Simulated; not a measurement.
# Cs2Gd2S4, r2SCAN +U: a self-consistent calculation at fixed positions

Program: an electronic-structure code (development build), plane waves with its own PAW datasets. The cell matches entry 4004082 of the Crystallography Open Database, at 1.009 times its volume per atom.

## Input

Lengths are in Å, energies in eV and positions fractional. Keys for the starting density, mixing and convergence are left out.

```yaml
crystal:
  lattice:
    - [4.12710026, 0.0, 0.0]
    - [-2.06355013, 3.57417109, 0.0]
    - [0.0, 0.0, 16.06172494]
  atoms:
    - { symbol: Cs, position: [0.33333, 0.66667, 0.25] }
    - { symbol: Cs, position: [0.66666, 0.33333, 0.75] }
    - { symbol: Gd, position: [0.0, 0.0, 0.0], spin: 7.0 }
    - { symbol: Gd, position: [0.0, 0.0, 0.5], spin: -7.0 }
    - { symbol: S, position: [0.33333, 0.66667, 0.5996] }
    - { symbol: S, position: [0.66666, 0.33333, 0.0996] }
    - { symbol: S, position: [0.33333, 0.66667, 0.9004] }
    - { symbol: S, position: [0.66667, 0.33334, 0.4004] }
kpoints:
  mp_grid: { grid: [5, 5, 2], shift: [0.0, 0.0, 0.5] }
magnetization:
  spin_polarized: true
scf:
  occupations: { method: fermi_dirac }
hamiltonian:
  pseudopotentials: { kind: paw }
  xc: r2scan
  hubbard:
    projectors: atomic
    sites: [{ species: Gd, l: f, u: 4.51, j: 0.55 }]
basis:
  ecutwfc: 500
```

## Result

- Free energy: -33703.8722 eV per cell, -4212.9840 eV per atom (its zero depends on the PAW datasets)
- Energy extrapolated to zero smearing: -33703.8722 eV per cell
- Valence electrons: 78
- k-points at the start of the run: 7
- Spin: collinear
- Total spin moment of the cell: about 0.0 μB

Electrons near each atom are the smooth valence density's integral over a sphere (radii in Å: Cs 1.40, Gd 1.40, S 1.32). The spheres may overlap, only waves up to 11 Å⁻¹ are summed, and the values aren't ionic charges. The spin moments are the program's own, from other spheres that don't overlap.

| Atom | Electrons | Spin moment, μB |
|---|---|---|
| Cs 1 | 6.72 | 0.00 |
| Cs 2 | 6.72 | 0.00 |
| Gd 3 | 15.51 | 7.03 |
| Gd 4 | 15.51 | -7.03 |
| S 5 | 5.37 | 0.06 |
| S 6 | 5.37 | -0.06 |
| S 7 | 5.37 | -0.06 |
| S 8 | 5.37 | 0.06 |

Long-wave Fourier components of the smooth valence density, as the integral over the cell of the density times exp(-iG·r), in electrons:

| h k l | d, Å | Re | Im |
|---|---|---|---|
| 0 0 2 | 8.031 | 24.4 | 0.00 |
| 0 0 4 | 4.015 | 21.8 | 0.00 |
| 0 1 0 | 3.574 | 12.4 | 0.00 |
| 1 0 0 | 3.574 | 12.4 | 0.00 |
| 1 -1 0 | 3.574 | 12.4 | 0.00 |
| 0 1 1 | 3.489 | -0.11 | 0.00 |
| 0 1 -1 | 3.489 | 0.11 | 0.00 |
| 1 0 1 | 3.489 | 0.11 | 0.00 |
| 1 0 -1 | 3.489 | -0.11 | 0.00 |
| 1 -1 1 | 3.489 | -0.11 | 0.00 |
| 1 -1 -1 | 3.489 | 0.11 | 0.00 |
| 0 1 2 | 3.265 | 23.7 | 0.00 |
| 0 1 -2 | 3.265 | 23.7 | 0.00 |
| 1 0 2 | 3.265 | 23.7 | 0.00 |

This state isn't known to be the ground state.
